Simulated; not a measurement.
# Na2Cd8As6, r2SCAN: a self-consistent calculation at fixed positions

Program: an electronic-structure code (development build), plane waves with its own PAW datasets. The cell is a slab in vacuum. It was generated, and needn't be a real material.

## Input

Lengths are in Å, energies in eV and positions fractional. Keys for the starting density, mixing and convergence are left out.

```yaml
crystal:
  lattice:
    - [11.336462, 0.0, 0.0]
    - [0.02491, -4.380464, 0.0]
    - [0.0, 0.0, 23.73713107]
  atoms:
    - { symbol: Na, position: [0.56276, 0.95543, 0.47878225] }
    - { symbol: Na, position: [0.652162, 0.456821, 0.64191123] }
    - { symbol: Cd, position: [0.354584, 0.461423, 0.44387971] }
    - { symbol: Cd, position: [0.412452, 0.979109, 0.60997732] }
    - { symbol: Cd, position: [0.717954, 0.921765, 0.35808877] }
    - { symbol: Cd, position: [0.809314, 0.491517, 0.50523518] }
    - { symbol: Cd, position: [0.927264, 0.403716, 0.3891718] }
    - { symbol: Cd, position: [0.987156, 0.920234, 0.54472836] }
    - { symbol: Cd, position: [0.145876, 0.928819, 0.42281158] }
    - { symbol: Cd, position: [0.207484, 0.434319, 0.58219834] }
    - { symbol: As, position: [0.707644, 0.427201, 0.41376348] }
    - { symbol: As, position: [0.755308, 0.935469, 0.57216453] }
    - { symbol: As, position: [0.360448, 0.940786, 0.39251449] }
    - { symbol: As, position: [0.441347, 0.459957, 0.53972584] }
    - { symbol: As, position: [0.077818, 0.507534, 0.48466113] }
    - { symbol: As, position: [0.142391, 0.956747, 0.63835644] }
kpoints:
  mp_grid: { grid: [2, 4, 1], shift: [0.5, 0.5, 0.0] }
magnetization:
  spin_polarized: false
scf:
  occupations: { method: fermi_dirac, width: 0.0609 }
  lower_state_search: "off"
hamiltonian:
  pseudopotentials: { kind: paw }
  xc: r2scan
efield:
  axis: 3
  dipole_correction: true
  amplitude: -0.025
basis:
  ecutwfc: 500
```

## Result

- Free energy: -98308.2218 eV per cell, -6144.2639 eV per atom (its zero depends on the PAW datasets)
- Energy extrapolated to zero smearing: -98308.1634 eV per cell
- Valence electrons: 268
- k-points at the start of the run: 4
- Spin: not polarised

Electrons near each atom are the smooth valence density's integral over a sphere (radii in Å: Na 1.40, Cd 1.40, As 1.40). The spheres may overlap, only waves up to 11 Å⁻¹ are summed, and the values aren't ionic charges.

| Atom | Electrons |
|---|---|
| Na 1 | 8.29 |
| Na 2 | 8.16 |
| Cd 3 | 18.94 |
| Cd 4 | 18.62 |
| Cd 5 | 18.70 |
| Cd 6 | 18.82 |
| Cd 7 | 18.68 |
| Cd 8 | 18.76 |
| Cd 9 | 18.80 |
| Cd 10 | 18.76 |
| As 11 | 14.23 |
| As 12 | 14.01 |
| As 13 | 14.13 |
| As 14 | 14.09 |
| As 15 | 14.17 |
| As 16 | 13.87 |

Long-wave Fourier components of the smooth valence density, as its integral over the cell times exp(-iG·r), in electrons:

| h k l | d, Å | Re | Im |
|---|---|---|---|
| 0 0 1 | 23.737 | -227 | -6.73 |
| 0 0 2 | 11.869 | 125 | 10.0 |
| 1 0 0 | 11.336 | 11.1 | -8.27 |
| 1 0 1 | 10.230 | 8.66 | 4.93 |
| 1 0 -1 | 10.230 | -32.0 | 13.2 |
| 1 0 2 | 8.198 | -11.0 | -2.98 |
| 1 0 -2 | 8.198 | 36.5 | -15.0 |
| 0 0 3 | 7.912 | -15.8 | -8.10 |
| 1 0 3 | 6.488 | -6.67 | -0.40 |
| 1 0 -3 | 6.488 | -19.7 | 6.81 |
| 0 0 4 | 5.934 | -52.5 | 1.58 |
| 2 0 0 | 5.668 | -27.0 | 7.80 |
| 2 0 1 | 5.513 | 28.7 | -0.94 |
| 2 0 -1 | 5.513 | 7.22 | -20.0 |

This state isn't known to be the ground state.
